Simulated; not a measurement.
# S20Hg5In10, r2SCAN: a self-consistent calculation at fixed positions

Program: an electronic-structure code (development build), plane waves with its own PAW datasets. The cell is a slab in vacuum. It was generated, and needn't be a real material.

## Input

Lengths are in Å, energies in eV and positions fractional. Keys for the starting density, mixing and convergence are left out.

```yaml
crystal:
  lattice:
    - [10.450193, 0.0, 0.0]
    - [1.761159, 5.499872, 0.0]
    - [0.0, 0.0, 32.96784134]
  atoms:
    - { symbol: S, position: [0.394198, 0.576655, 0.33142938] }
    - { symbol: S, position: [0.921905, 0.763767, 0.42891633] }
    - { symbol: S, position: [0.501935, 0.019026, 0.5229201] }
    - { symbol: S, position: [0.035702, 0.269172, 0.6317736] }
    - { symbol: S, position: [0.606764, 0.534416, 0.72814551] }
    - { symbol: S, position: [0.239315, 0.101404, 0.25782701] }
    - { symbol: S, position: [0.793234, 0.353043, 0.35768132] }
    - { symbol: S, position: [0.346097, 0.573846, 0.45617028] }
    - { symbol: S, position: [0.900173, 0.767641, 0.5522456] }
    - { symbol: S, position: [0.452356, 0.026729, 0.65864526] }
    - { symbol: S, position: [0.617413, 0.939041, 0.27356043] }
    - { symbol: S, position: [0.173723, 0.1684, 0.37640941] }
    - { symbol: S, position: [0.73107, 0.390354, 0.46901825] }
    - { symbol: S, position: [0.299709, 0.57573, 0.5723398] }
    - { symbol: S, position: [0.82041, 0.854302, 0.66501691] }
    - { symbol: S, position: [0.028822, 0.765242, 0.30610513] }
    - { symbol: S, position: [0.577448, 0.001917, 0.40558472] }
    - { symbol: S, position: [0.130459, 0.231257, 0.50651463] }
    - { symbol: S, position: [0.695843, 0.454129, 0.60630826] }
    - { symbol: S, position: [0.244064, 0.690324, 0.69321068] }
    - { symbol: Hg, position: [0.826989, 0.0811, 0.29232947] }
    - { symbol: Hg, position: [0.370491, 0.296966, 0.391825] }
    - { symbol: Hg, position: [0.922027, 0.523163, 0.49352785] }
    - { symbol: Hg, position: [0.473652, 0.785021, 0.59044817] }
    - { symbol: Hg, position: [0.040846, 0.04275, 0.69296264] }
    - { symbol: In, position: [0.430145, 0.269116, 0.2735536] }
    - { symbol: In, position: [0.988411, 0.510083, 0.36902892] }
    - { symbol: In, position: [0.535968, 0.722925, 0.46489716] }
    - { symbol: In, position: [0.098604, 0.019699, 0.56943994] }
    - { symbol: In, position: [0.64719, 0.181425, 0.66559187] }
    - { symbol: In, position: [0.592447, 0.715537, 0.34185461] }
    - { symbol: In, position: [0.159275, 0.967531, 0.44390411] }
    - { symbol: In, position: [0.695698, 0.183196, 0.53807476] }
    - { symbol: In, position: [0.254259, 0.407078, 0.63811187] }
    - { symbol: In, position: [0.796283, 0.609566, 0.74217299] }
kpoints:
  mp_grid: { grid: [2, 4, 1], shift: [0.0, 0.0, 0.0] }
magnetization:
  spin_polarized: false
scf:
  occupations: { method: fermi_dirac, width: 0.0317 }
  lower_state_search: "off"
hamiltonian:
  pseudopotentials: { kind: paw }
  xc: r2scan
efield:
  axis: 3
  dipole_correction: true
basis:
  ecutwfc: 500
```

## Result

- Free energy: -143380.5796 eV per cell, -4096.5880 eV per atom (its zero depends on the PAW datasets)
- Energy extrapolated to zero smearing: -143380.5396 eV per cell
- Valence electrons: 350
- k-points at the start of the run: 6
- Spin: not polarised

Electrons near each atom are the smooth valence density's integral over a sphere (radii in Å: S 1.32, Hg 1.40, In 1.40). The spheres may overlap, only waves up to 11 Å⁻¹ are summed, and the values aren't ionic charges.

| Atom | Electrons |
|---|---|
| S 1 | 5.27 |
| S 2 | 5.25 |
| S 3 | 5.28 |
| S 4 | 5.32 |
| S 5 | 5.29 |
| S 6 | 4.99 |
| S 7 | 5.27 |
| S 8 | 5.32 |
| S 9 | 5.24 |
| S 10 | 5.25 |
| S 11 | 5.35 |
| S 12 | 5.41 |
| S 13 | 5.36 |
| S 14 | 5.24 |
| S 15 | 5.33 |
| S 16 | 5.17 |
| S 17 | 5.30 |
| S 18 | 5.38 |
| S 19 | 5.17 |
| S 20 | 5.24 |
| Hg 21 | 18.55 |
| Hg 22 | 18.70 |
| Hg 23 | 18.81 |
| Hg 24 | 18.55 |
| Hg 25 | 18.55 |
| In 26 | 11.46 |
| In 27 | 11.54 |
| In 28 | 11.54 |
| In 29 | 11.28 |
| In 30 | 11.56 |
| In 31 | 11.36 |
| In 32 | 11.30 |
| In 33 | 11.25 |
| In 34 | 11.42 |
| In 35 | 11.44 |

Long-wave Fourier components of the smooth valence density, as its integral over the cell times exp(-iG·r), in electrons:

| h k l | d, Å | Re | Im |
|---|---|---|---|
| 0 0 1 | 32.968 | -223 | -5.89 |
| 0 0 2 | 16.484 | 3.04 | 1.33 |
| 0 0 3 | 10.989 | 70.8 | 5.14 |
| 1 0 0 | 9.952 | -5.36 | 11.9 |
| 1 0 1 | 9.528 | 0.90 | 15.3 |
| 1 0 -1 | 9.528 | 6.76 | -12.8 |
| 1 0 2 | 8.520 | -4.13 | -16.8 |
| 1 0 -2 | 8.520 | 3.92 | -12.1 |
| 0 0 4 | 8.242 | -2.68 | -0.37 |
| 1 0 3 | 7.377 | -7.90 | -22.0 |
| 1 0 -3 | 7.377 | -6.71 | 12.6 |
| 0 0 5 | 6.594 | -39.2 | -8.63 |
| 1 0 4 | 6.348 | 42.6 | 51.8 |
| 1 0 -4 | 6.348 | -0.40 | 23.5 |

This state isn't known to be the ground state.
